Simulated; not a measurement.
# B2Co3Sr, a composed functional: a self-consistent calculation at fixed positions

Program: an electronic-structure code (development build), plane waves with its own PAW datasets. The cell is a known structure type with other elements put in, then strained and with its atoms displaced. It was generated, and needn't be a real material.

## Input

Lengths are in Å, energies in eV and positions fractional. Keys for the starting density, mixing and convergence are left out.

```yaml
crystal:
  lattice:
    - [2.608309, 4.467462, -0.050659]
    - [-2.675628, 4.506328, -0.044597]
    - [-0.003803, -0.034497, 3.134182]
  atoms:
    - { symbol: B, position: [0.335595, 0.33261, 0.974964] }
    - { symbol: B, position: [0.665227, 0.671229, 0.987185] }
    - { symbol: Co, position: [0.507482, 0.490186, 0.49618] }
    - { symbol: Co, position: [0.504085, 0.996719, 0.501946] }
    - { symbol: Co, position: [0.001976, 0.493698, 0.49544] }
    - { symbol: Sr, position: [0.006452, 0.004669, 0.990675] }
kpoints:
  mp_grid: { grid: [4, 4, 6], shift: [0.5, 0.5, 0.0] }
magnetization:
  spin_polarized: false
scf:
  occupations: { method: gaussian, width: 0.0908 }
  lower_state_search: "off"
hamiltonian:
  pseudopotentials: { kind: paw }
  xc: { exchange: r2scan, correlation: pbesol }
basis:
  ecutwfc: 500
```

## Result

- Free energy: -19282.8039 eV per cell, -3213.8007 eV per atom (its zero depends on the PAW datasets)
- Energy extrapolated to zero smearing: -19282.7930 eV per cell
- Valence electrons: 67
- k-points at the start of the run: 48
- Spin: not polarised

Electrons near each atom are the smooth valence density's integral over a sphere (radii in Å: B 1.15, Co 1.39, Sr 1.40). The spheres may overlap, only waves up to 11 Å⁻¹ are summed, and the values aren't ionic charges.

| Atom | Electrons |
|---|---|
| B 1 | 2.81 |
| B 2 | 2.80 |
| Co 3 | 17.02 |
| Co 4 | 16.99 |
| Co 5 | 16.99 |
| Sr 6 | 8.33 |

Long-wave Fourier components of the smooth valence density, as its integral over the cell times exp(-iG·r), in electrons:

| h k l | d, Å | Re | Im |
|---|---|---|---|
| 0 1 0 | 4.583 | -10.0 | -1.37 |
| 1 0 0 | 4.523 | -10.1 | 0.62 |
| 1 1 0 | 4.486 | -10.1 | -0.55 |
| 0 0 1 | 3.134 | -30.9 | 0.17 |
| 1 -1 0 | 2.642 | -5.85 | -0.13 |
| 1 2 0 | 2.619 | -5.86 | -0.74 |
| 0 1 -1 | 2.597 | 14.4 | 0.01 |
| 1 1 -1 | 2.595 | 14.5 | -0.16 |
| 1 0 -1 | 2.592 | 14.3 | -0.73 |
| 2 1 0 | 2.586 | -5.90 | -0.60 |
| 0 1 1 | 2.576 | 14.4 | 1.70 |
| 1 0 1 | 2.560 | 14.3 | -0.96 |
| 1 1 1 | 2.543 | 14.1 | -0.17 |
| 0 2 0 | 2.291 | 34.1 | 2.45 |

This state isn't known to be the ground state.
